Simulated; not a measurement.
# Be4Sr2N6HgCl2, r2SCAN: a self-consistent calculation at fixed positions

Program: an electronic-structure code (development build), plane waves with its own PAW datasets. The cell is a stack of two films. It was generated, and needn't be a real material.

## Input

Lengths are in Å, energies in eV and positions fractional. Keys for the starting density, mixing and convergence are left out.

```yaml
crystal:
  lattice:
    - [5.313111, 0.00986, 0.106309]
    - [0.141717, 4.856692, 0.009059]
    - [0.192007, 0.013588, 9.942905]
  atoms:
    - { symbol: Be, position: [0.244645, 0.671022, 0.391582] }
    - { symbol: Be, position: [0.435797, 0.824523, 0.065212] }
    - { symbol: Be, position: [0.780613, 0.190439, 0.16446] }
    - { symbol: Be, position: [0.166141, 0.549091, 0.054728] }
    - { symbol: Sr, position: [0.322115, 0.192904, 0.266849] }
    - { symbol: Sr, position: [0.783448, 0.659145, 0.275532] }
    - { symbol: "N", position: [0.764039, 0.215741, 0.33447] }
    - { symbol: "N", position: [0.901548, 0.367763, 0.054338] }
    - { symbol: "N", position: [0.306028, 0.661542, 0.196286] }
    - { symbol: "N", position: [0.618785, 0.991395, 0.03935] }
    - { symbol: Hg, position: [0.451963, 0.324944, 0.701588] }
    - { symbol: "N", position: [0.183264, 0.352168, 0.826214] }
    - { symbol: "N", position: [0.698554, 0.32438, 0.586252] }
    - { symbol: Cl, position: [0.710537, 0.833765, 0.85508] }
    - { symbol: Cl, position: [0.167507, 0.874289, 0.584574] }
kpoints:
  mp_grid: { grid: [4, 4, 2], shift: [0.0, 0.0, 0.5] }
magnetization:
  spin_polarized: false
scf:
  occupations: { method: fermi_dirac }
  lower_state_search: "off"
hamiltonian:
  pseudopotentials: { kind: paw }
  xc: r2scan
basis:
  ecutwfc: 500
```

## Result

- Free energy: -25773.8113 eV per cell, -1718.2541 eV per atom (its zero depends on the PAW datasets)
- Energy extrapolated to zero smearing: -25773.7153 eV per cell
- Valence electrons: 92
- k-points at the start of the run: 16
- Spin: not polarised

Electrons near each atom are the smooth valence density's integral over a sphere (radii in Å: Be 1.31, Sr 1.40, N 1.02, Hg 1.40, Cl 1.28). The spheres may overlap, only waves up to 11 Å⁻¹ are summed, and the values aren't ionic charges.

| Atom | Electrons |
|---|---|
| Be 1 | 1.62 |
| Be 2 | 4.22 |
| Be 3 | 3.66 |
| Be 4 | 2.60 |
| Sr 5 | 8.27 |
| Sr 6 | 8.32 |
| N 7 | 4.76 |
| N 8 | 4.79 |
| N 9 | 4.97 |
| N 10 | 4.96 |
| Hg 11 | 19.55 |
| N 12 | 4.55 |
| N 13 | 4.80 |
| Cl 14 | 6.06 |
| Cl 15 | 6.13 |

Long-wave Fourier components of the smooth valence density, as its integral over the cell times exp(-iG·r), in electrons:

| h k l | d, Å | Re | Im |
|---|---|---|---|
| 0 0 1 | 9.937 | -0.35 | -0.01 |
| 1 0 0 | 5.308 | -16.8 | 1.09 |
| 0 0 2 | 4.968 | -23.4 | -10.9 |
| 0 1 0 | 4.856 | -7.51 | -16.8 |
| 1 0 1 | 4.760 | 9.08 | -6.67 |
| 1 0 -1 | 4.607 | -3.37 | 15.6 |
| 0 1 1 | 4.368 | 12.6 | 2.14 |
| 0 1 -1 | 4.359 | -9.58 | 9.27 |
| 1 0 2 | 3.700 | 6.15 | 15.7 |
| 1 1 0 | 3.639 | -3.00 | 13.0 |
| 1 0 -2 | 3.558 | 19.5 | 0.20 |
| 1 -1 0 | 3.529 | 3.28 | -8.85 |
| 0 1 2 | 3.477 | 4.15 | 13.3 |
| 0 1 -2 | 3.469 | 15.0 | 5.99 |

This state isn't known to be the ground state.
